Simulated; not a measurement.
# V, PBE: a self-consistent calculation at fixed positions

Program: an electronic-structure code (development build), plane waves with its own PAW datasets. The cell is a known structure type with other elements put in, then strained and with its atoms displaced. It was generated, and needn't be a real material.

## Input

Lengths are in Å, energies in eV and positions fractional. Keys for the starting density, mixing and convergence are left out.

```yaml
crystal:
  lattice:
    - [-0.007164, 1.913781, 1.894548]
    - [1.882806, -0.011854, 1.899238]
    - [1.872096, 1.907761, -0.001143]
  atoms:
    - { symbol: V, position: [0.970149, 0.039784, 0.965709] }
kpoints:
  mp_grid: { grid: [8, 8, 8], shift: [0.0, 0.0, 0.0] }
magnetization:
  spin_polarized: false
scf:
  occupations: { method: fermi_dirac }
  lower_state_search: "off"
hamiltonian:
  pseudopotentials: { kind: paw }
  xc: pbe
basis:
  ecutwfc: 420
```

## Result

- Free energy: -2912.1890 eV per cell, -2912.1890 eV per atom (its zero depends on the PAW datasets)
- Energy extrapolated to zero smearing: -2912.1580 eV per cell
- Valence electrons: 13
- k-points at the start of the run: 260
- Spin: not polarised

Electrons near each atom are the smooth valence density's integral over a sphere (radii in Å: V 1.40). The spheres may overlap, only waves up to 11 Å⁻¹ are summed, and the values aren't ionic charges.

| Atom | Electrons |
|---|---|
| V 1 | 12.46 |

Long-wave Fourier components of the smooth valence density, as its integral over the cell times exp(-iG·r), in electrons:

| h k l | d, Å | Re | Im |
|---|---|---|---|
| 0 1 0 | 2.202 | 6.10 | -1.56 |
| 1 0 0 | 2.195 | 6.17 | 1.17 |
| 0 0 1 | 2.186 | 6.10 | 1.34 |
| 1 1 1 | 2.184 | 6.17 | 0.95 |
| 1 0 1 | 1.917 | 4.93 | 2.10 |
| 1 1 0 | 1.897 | 5.28 | -0.33 |
| 0 1 1 | 1.881 | 5.23 | -0.18 |
| 0 1 -1 | 1.351 | 2.73 | -1.37 |
| 1 -1 0 | 1.349 | 2.77 | 1.30 |
| 2 1 1 | 1.346 | 2.87 | 1.02 |
| 1 2 1 | 1.337 | 2.99 | -0.29 |
| 1 1 2 | 1.336 | 2.79 | 1.08 |
| 1 0 -1 | 1.335 | 2.99 | -0.08 |
| 1 -1 1 | 1.157 | 1.58 | 1.21 |

This state isn't known to be the ground state.
